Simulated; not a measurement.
# Li4Cr2S7, a composed functional: a self-consistent calculation at fixed positions

Program: an electronic-structure code (development build), plane waves with its own PAW datasets. The cell is a crystal's, with a point defect. It was generated, and needn't be a real material.

## Input

Lengths are in Å, energies in eV and positions fractional. Keys for the starting density, mixing and convergence are left out.

```yaml
crystal:
  lattice:
    - [-7.020245, 0.007998, -0.0345]
    - [3.239899, -3.680984, 4.972788]
    - [-3.192769, 3.703047, 4.957567]
  atoms:
    - { symbol: Li, position: [0.739298, 0.787422, 0.801628], spin: 0.0 }
    - { symbol: Li, position: [0.266474, 0.216004, 0.178329], spin: 0.0 }
    - { symbol: Li, position: [0.008021, 0.501108, 0.504828], spin: 0.0 }
    - { symbol: Li, position: [0.507245, 0.523523, 0.48716], spin: 0.0 }
    - { symbol: Cr, position: [0.490239, 0.999913, 0.511024], spin: 3.0 }
    - { symbol: Cr, position: [0.997445, 0.513622, 0.005672], spin: 3.0 }
    - { symbol: S, position: [0.980283, 0.223624, 0.75968], spin: 0.0 }
    - { symbol: S, position: [0.975459, 0.720759, 0.257252], spin: 0.0 }
    - { symbol: S, position: [0.516511, 0.259464, 0.739639], spin: 0.0 }
    - { symbol: S, position: [0.001594, 0.272456, 0.251964], spin: 0.0 }
    - { symbol: S, position: [0.490972, 0.24369, 0.257223], spin: 0.0 }
    - { symbol: S, position: [0.005797, 0.734079, 0.749807], spin: 0.0 }
    - { symbol: S, position: [0.522525, 0.759291, 0.72041], spin: 0.0 }
kpoints:
  mp_grid: { grid: [4, 3, 3], shift: [0.5, 0.5, 0.0] }
magnetization:
  spin_polarized: true
scf:
  occupations: { method: fermi_dirac }
hamiltonian:
  pseudopotentials: { kind: paw }
  xc:
    exchange: { pbe: { weight: 1.0, kappa: 0.577, mu: 0.2473 } }
    correlation: { pbesol: 1.0 }
basis:
  ecutwfc: 420
```

## Result

- Free energy: -13947.4569 eV per cell, -1072.8813 eV per atom (its zero depends on the PAW datasets)
- Energy extrapolated to zero smearing: -13947.3159 eV per cell
- Valence electrons: 82
- k-points at the start of the run: 18
- Spin: collinear
- Total spin moment of the cell: about 2.8 μB

Electrons near each atom are the smooth valence density's integral over a sphere (radii in Å: Li 1.40, Cr 1.40, S 1.32). The spheres may overlap, only waves up to 11 Å⁻¹ are summed, and the values aren't ionic charges. The spin moments are the program's own, from other spheres that don't overlap.

| Atom | Electrons | Spin moment, μB |
|---|---|---|
| Li 1 | 4.08 | 0.00 |
| Li 2 | 4.06 | -0.01 |
| Li 3 | 2.97 | -0.01 |
| Li 4 | 2.83 | -0.01 |
| Cr 5 | 13.04 | 2.56 |
| Cr 6 | 13.20 | 2.19 |
| S 7 | 5.02 | -0.41 |
| S 8 | 5.18 | -0.33 |
| S 9 | 5.07 | -0.42 |
| S 10 | 5.32 | -0.11 |
| S 11 | 5.34 | -0.12 |
| S 12 | 5.39 | -0.12 |
| S 13 | 5.41 | -0.09 |

Long-wave Fourier components of the smooth valence density, as its integral over the cell times exp(-iG·r), in electrons:

| h k l | d, Å | Re | Im |
|---|---|---|---|
| 0 0 1 | 5.934 | -4.47 | 5.32 |
| 0 1 0 | 5.909 | -4.80 | -3.59 |
| 1 -1 0 | 5.746 | -20.6 | -6.60 |
| 1 0 1 | 5.696 | 19.9 | -5.20 |
| 1 0 0 | 5.288 | 4.39 | 1.42 |
| 0 1 1 | 4.965 | -27.0 | 2.63 |
| 1 -1 1 | 4.890 | -4.23 | -0.95 |
| 0 1 -1 | 3.688 | -8.64 | -2.70 |
| 1 -1 -1 | 3.638 | 6.12 | -0.48 |
| 1 1 1 | 3.601 | 1.39 | 3.57 |
| 2 -1 1 | 3.499 | -16.6 | -1.84 |
| 1 -2 0 | 3.490 | -1.04 | 1.91 |
| 1 0 2 | 3.478 | -5.90 | 0.36 |
| 1 0 -1 | 3.203 | 24.3 | 4.03 |

This state isn't known to be the ground state.
